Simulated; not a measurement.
# MnBi2F4, PBE: a self-consistent calculation at fixed positions

Program: an electronic-structure code (development build), plane waves with its own PAW datasets. The cell is a known structure type with other elements put in, at an estimated volume. It was generated, and needn't be a real material.

## Input

Lengths are in Å, energies in eV and positions fractional. Keys for the starting density, mixing and convergence are left out.

```yaml
crystal:
  lattice:
    - [1.802959, 3.122813, 0.0]
    - [-1.802959, 3.122813, 0.0]
    - [0.0, -2.081875, 11.346672]
  atoms:
    - { symbol: Mn, position: [0.0, 0.0, 0.0] }
    - { symbol: Bi, position: [0.4249, 0.4249, 0.2747] }
    - { symbol: Bi, position: [0.5751, 0.5751, 0.7253] }
    - { symbol: F, position: [0.1333, 0.1333, 0.3999] }
    - { symbol: F, position: [0.8667, 0.8667, 0.6001] }
    - { symbol: F, position: [0.2944, 0.2944, 0.8832] }
    - { symbol: F, position: [0.7056, 0.7056, 0.1168] }
kpoints:
  mp_grid: { grid: [6, 6, 2], shift: [0.5, 0.5, 0.0] }
magnetization:
  spin_polarized: false
scf:
  occupations: { method: fermi_dirac }
  lower_state_search: "off"
hamiltonian:
  pseudopotentials: { kind: paw }
  xc: pbe
basis:
  ecutwfc: 420
```

## Result

- Free energy: -31919.7821 eV per cell, -4559.9689 eV per atom (its zero depends on the PAW datasets)
- Energy extrapolated to zero smearing: -31919.6238 eV per cell
- Valence electrons: 73
- k-points at the start of the run: 24
- Spin: not polarised

Electrons near each atom are the smooth valence density's integral over a sphere (radii in Å: Mn 1.40, Bi 1.40, F 0.96). The spheres may overlap, only waves up to 11 Å⁻¹ are summed, and the values aren't ionic charges.

| Atom | Electrons |
|---|---|
| Mn 1 | 13.73 |
| Bi 2 | 12.53 |
| Bi 3 | 12.53 |
| F 4 | 6.62 |
| F 5 | 6.62 |
| F 6 | 6.62 |
| F 7 | 6.62 |

Long-wave Fourier components of the smooth valence density, as its integral over the cell times exp(-iG·r), in electrons:

| h k l | d, Å | Re | Im |
|---|---|---|---|
| 0 0 1 | 11.347 | 9.16 | 0.00 |
| 0 0 2 | 5.673 | -4.26 | 0.00 |
| 0 0 3 | 3.782 | 16.8 | 0.00 |
| 1 0 0 | 3.110 | 0.67 | 0.00 |
| 0 1 0 | 3.110 | 0.67 | 0.00 |
| 1 1 -1 | 3.110 | 0.66 | 0.00 |
| 0 1 -1 | 3.071 | 9.33 | 0.00 |
| 1 0 -1 | 3.071 | 9.33 | 0.00 |
| 1 1 0 | 3.071 | 9.33 | 0.00 |
| 1 0 1 | 2.932 | -0.42 | 0.00 |
| 0 1 1 | 2.932 | -0.42 | 0.00 |
| 1 1 -2 | 2.932 | -0.42 | 0.00 |
| 1 0 -2 | 2.838 | 4.79 | 0.00 |
| 0 1 -2 | 2.838 | 4.79 | 0.00 |

This state isn't known to be the ground state.
